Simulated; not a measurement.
# YbCoO2As2Se4Li2, PBE: a self-consistent calculation at fixed positions

Program: an electronic-structure code (development build), plane waves with its own PAW datasets. The cell is a stack of two films. It was generated, and needn't be a real material.

## Input

Lengths are in Å, energies in eV and positions fractional. Keys for the starting density, mixing and convergence are left out.

```yaml
crystal:
  lattice:
    - [5.349544, 0.000681, 0.00091]
    - [0.427397, 5.26652, -6.4e-05]
    - [0.001358, -0.000207, 7.98658]
  atoms:
    - { symbol: Yb, position: [0.403888, 0.090059, 0.032595] }
    - { symbol: Co, position: [0.975163, 0.838183, 0.0978] }
    - { symbol: O, position: [0.731125, 0.194026, 0.177324] }
    - { symbol: O, position: [0.174673, 0.472961, 0.09377] }
    - { symbol: As, position: [0.228747, 0.379164, 0.446827] }
    - { symbol: As, position: [0.692094, 0.781222, 0.424776] }
    - { symbol: Se, position: [0.731347, 0.382977, 0.390465] }
    - { symbol: Se, position: [0.278747, 0.817741, 0.387223] }
    - { symbol: Se, position: [0.226967, 0.303844, 0.765759] }
    - { symbol: Se, position: [0.776249, 0.802162, 0.769358] }
    - { symbol: Li, position: [0.712482, 0.329979, 0.754456] }
    - { symbol: Li, position: [0.238878, 0.840515, 0.776643] }
kpoints:
  mp_grid: { grid: [4, 4, 3], shift: [0.0, 0.0, 0.5] }
magnetization:
  spin_polarized: false
scf:
  occupations: { method: fermi_dirac }
  lower_state_search: "off"
hamiltonian:
  pseudopotentials: { kind: paw }
  xc: pbe
basis:
  ecutwfc: 420
```

## Result

- Free energy: -52052.2386 eV per cell, -4337.6866 eV per atom (its zero depends on the PAW datasets)
- Energy extrapolated to zero smearing: -52052.0296 eV per cell
- Valence electrons: 153
- k-points at the start of the run: 26
- Spin: not polarised

Electrons near each atom are the smooth valence density's integral over a sphere (radii in Å: Yb 1.40, Co 1.39, O 0.95, As 1.40, Se 1.40, Li 1.40). The spheres may overlap, only waves up to 11 Å⁻¹ are summed, and the values aren't ionic charges.

| Atom | Electrons |
|---|---|
| Yb 1 | 22.18 |
| Co 2 | 16.14 |
| O 3 | 5.56 |
| O 4 | 5.44 |
| As 5 | 13.91 |
| As 6 | 14.42 |
| Se 7 | 15.38 |
| Se 8 | 15.23 |
| Se 9 | 15.11 |
| Se 10 | 14.97 |
| Li 11 | 2.67 |
| Li 12 | 2.83 |

Long-wave Fourier components of the smooth valence density, as its integral over the cell times exp(-iG·r), in electrons:

| h k l | d, Å | Re | Im |
|---|---|---|---|
| 0 0 1 | 7.987 | -2.16 | -17.2 |
| 1 0 0 | 5.332 | -3.11 | -9.59 |
| 0 1 0 | 5.266 | 10.5 | 2.82 |
| 1 0 1 | 4.435 | 5.80 | -7.90 |
| 1 0 -1 | 4.434 | 1.24 | -11.5 |
| 0 1 -1 | 4.397 | 23.6 | -5.57 |
| 0 1 1 | 4.396 | 33.6 | -9.59 |
| 0 0 2 | 3.993 | 12.2 | 18.2 |
| 1 1 0 | 3.909 | -32.1 | 15.4 |
| 1 -1 0 | 3.604 | 12.5 | -13.9 |
| 1 1 1 | 3.511 | -15.6 | -3.74 |
| 1 1 -1 | 3.510 | -9.22 | 45.2 |
| 1 -1 1 | 3.285 | -13.5 | 2.50 |
| 1 -1 -1 | 3.284 | 11.5 | -47.8 |

This state isn't known to be the ground state.
